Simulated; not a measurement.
# Ta2O7SrLi2, PBE: a self-consistent calculation at fixed positions

Program: an electronic-structure code (development build), plane waves with its own PAW datasets. The cell is a slab in vacuum. It was generated, and needn't be a real material.

## Input

Lengths are in Å, energies in eV and positions fractional. Keys for the starting density, mixing and convergence are left out.

```yaml
crystal:
  lattice:
    - [13.102606, 0.0, 0.0]
    - [0.823272, -3.834338, 0.0]
    - [0.0, 0.0, 20.50832394]
  atoms:
    - { symbol: Ta, position: [0.032367, 0.47332, 0.55311966] }
    - { symbol: Ta, position: [0.614759, 0.664998, 0.53095831] }
    - { symbol: O, position: [0.338836, 0.325947, 0.48350351] }
    - { symbol: O, position: [0.50829, 0.711738, 0.46668923] }
    - { symbol: O, position: [0.721535, 0.694004, 0.47547963] }
    - { symbol: O, position: [0.611062, 0.229892, 0.55542227] }
    - { symbol: O, position: [0.134705, 0.422068, 0.4815061] }
    - { symbol: O, position: [0.02185, 0.999518, 0.54308075] }
    - { symbol: Sr, position: [0.840527, 0.094461, 0.55341378] }
    - { symbol: O, position: [0.906746, 0.590243, 0.47926141] }
    - { symbol: Li, position: [0.375074, 0.793864, 0.50730419] }
    - { symbol: Li, position: [0.47098, 0.26369, 0.44457773] }
kpoints:
  mp_grid: { grid: [2, 5, 1], shift: [0.0, 0.5, 0.0] }
magnetization:
  spin_polarized: false
scf:
  occupations: { method: fermi_dirac }
hamiltonian:
  pseudopotentials: { kind: paw }
  xc: pbe
basis:
  ecutwfc: 420
```

## Result

- Free energy: -27789.9530 eV per cell, -2315.8294 eV per atom (its zero depends on the PAW datasets)
- Energy extrapolated to zero smearing: -27789.8570 eV per cell
- Valence electrons: 84
- k-points at the start of the run: 6
- Spin: not polarised

Electrons near each atom are the smooth valence density's integral over a sphere (radii in Å: Ta 1.40, O 0.95, Sr 1.40, Li 1.40). The spheres may overlap, only waves up to 11 Å⁻¹ are summed, and the values aren't ionic charges.

| Atom | Electrons |
|---|---|
| Ta 1 | 11.46 |
| Ta 2 | 12.17 |
| O 3 | 5.42 |
| O 4 | 5.68 |
| O 5 | 5.62 |
| O 6 | 5.79 |
| O 7 | 5.39 |
| O 8 | 5.78 |
| Sr 9 | 8.13 |
| O 10 | 5.43 |
| Li 11 | 3.15 |
| Li 12 | 3.20 |

Long-wave Fourier components of the smooth valence density, as its integral over the cell times exp(-iG·r), in electrons:

| h k l | d, Å | Re | Im |
|---|---|---|---|
| 0 0 1 | 20.508 | -80.5 | 8.08 |
| 1 0 0 | 12.811 | 3.31 | 13.8 |
| 1 0 1 | 10.865 | -6.83 | -7.79 |
| 1 0 -1 | 10.865 | 1.36 | -18.0 |
| 0 0 2 | 10.254 | 70.6 | -14.2 |
| 1 0 2 | 8.005 | 8.65 | 1.23 |
| 1 0 -2 | 8.005 | -6.16 | 19.6 |
| 0 0 3 | 6.836 | -56.5 | 17.2 |
| 2 0 0 | 6.405 | 15.9 | -8.95 |
| 2 0 1 | 6.114 | -11.3 | 11.7 |
| 2 0 -1 | 6.114 | -18.5 | 5.35 |
| 1 0 3 | 6.031 | -8.81 | 4.65 |
| 1 0 -3 | 6.031 | 10.1 | -18.5 |
| 2 0 2 | 5.433 | 5.28 | -13.0 |

This state isn't known to be the ground state.
